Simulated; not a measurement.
# Cs2Gd2Mn2Se6, r2SCAN +U: a self-consistent calculation at fixed positions

Program: an electronic-structure code (development build), plane waves with its own PAW datasets. The cell matches entry 4327364 of the Crystallography Open Database, at 1.033 times its volume per atom.

## Input

Lengths are in Å, energies in eV and positions fractional. Keys for the starting density, mixing and convergence are left out.

```yaml
crystal:
  lattice:
    - [2.14089356, 7.96662105, 0.0]
    - [2.14089356, -7.96662105, 0.0]
    - [0.0, 0.0, -11.25972023]
  atoms:
    - { symbol: Cs, position: [0.73992, 0.26008, 0.75] }
    - { symbol: Cs, position: [0.26008, 0.73992, 0.25] }
    - { symbol: Gd, position: [0.0, 0.0, 0.0] }
    - { symbol: Gd, position: [0.0, 0.0, 0.5] }
    - { symbol: Mn, position: [0.45994, 0.54006, 0.75] }
    - { symbol: Mn, position: [0.54006, 0.45994, 0.25] }
    - { symbol: Se, position: [0.38003, 0.61997, 0.94435] }
    - { symbol: Se, position: [0.61997, 0.38003, 0.44435] }
    - { symbol: Se, position: [0.61997, 0.38003, 0.05565] }
    - { symbol: Se, position: [0.38003, 0.61997, 0.55565] }
    - { symbol: Se, position: [0.0541, 0.9459, 0.75] }
    - { symbol: Se, position: [0.9459, 0.0541, 0.25] }
kpoints:
  mp_grid: { grid: [4, 4, 2], shift: [0.0, 0.0, 0.0] }
magnetization:
  spin_polarized: false
scf:
  occupations: { method: fermi_dirac }
hamiltonian:
  pseudopotentials: { kind: paw }
  xc: r2scan
  hubbard:
    projectors: all-electron-ortho-atomic
    sites:
      - { species: Gd, l: f, u: 3.79, j: 0.4 }
      - { species: Mn, l: d, u: 4.78, j: 0.62 }
total_charge: 2
basis:
  ecutwfc: 500
```

## Result

- Free energy: -70745.0585 eV per cell, -5895.4215 eV per atom (its zero depends on the PAW datasets)
- Energy extrapolated to zero smearing: -70744.9217 eV per cell
- Valence electrons: 178
- k-points at the start of the run: 20 (the crystal's symmetry wasn't imposed)
- Spin: not polarised

Electrons near each atom are the smooth valence density's integral over a sphere (radii in Å: Cs 1.40, Gd 1.40, Mn 1.40, Se 1.40). The spheres may overlap, only waves up to 11 Å⁻¹ are summed, and the values aren't ionic charges.

| Atom | Electrons |
|---|---|
| Cs 1 | 6.66 |
| Cs 2 | 6.66 |
| Gd 3 | 15.68 |
| Gd 4 | 15.67 |
| Mn 5 | 13.97 |
| Mn 6 | 13.97 |
| Se 7 | 14.96 |
| Se 8 | 14.96 |
| Se 9 | 14.96 |
| Se 10 | 14.96 |
| Se 11 | 15.04 |
| Se 12 | 15.04 |

Eigenvalues of the Hubbard occupation matrices (for one spin):

- Gd 3 4f: 0.00 0.00 0.01 0.75 0.98 0.99 1.00
- Gd 4 4f: 0.00 0.00 0.00 0.74 0.99 0.99 1.00
- Mn 5 3d: 0.15 0.28 0.31 0.98 0.99
- Mn 6 3d: 0.15 0.28 0.31 0.98 0.99

Long-wave Fourier components of the smooth valence density, as its integral over the cell times exp(-iG·r), in electrons:

| h k l | d, Å | Re | Im |
|---|---|---|---|
| 1 -1 0 | 7.967 | 69.4 | 0.00 |
| 1 -1 1 | 6.503 | -13.0 | 0.00 |
| 1 -1 -1 | 6.503 | 13.0 | 0.00 |
| 0 0 2 | 5.630 | 6.07 | 0.00 |
| 1 -1 2 | 4.598 | -1.90 | 0.00 |
| 1 -1 -2 | 4.598 | -1.89 | 0.00 |
| 0 1 0 | 4.135 | -11.1 | 0.00 |
| 1 0 0 | 4.135 | -11.0 | 0.00 |
| 2 -2 0 | 3.983 | 2.12 | 0.00 |
| 0 1 1 | 3.882 | -17.0 | 0.00 |
| 0 1 -1 | 3.882 | 17.0 | 0.00 |
| 1 0 1 | 3.882 | 17.0 | 0.00 |
| 1 0 -1 | 3.882 | -17.0 | 0.00 |
| 2 -2 1 | 3.755 | 0.41 | 0.00 |

This state isn't known to be the ground state.
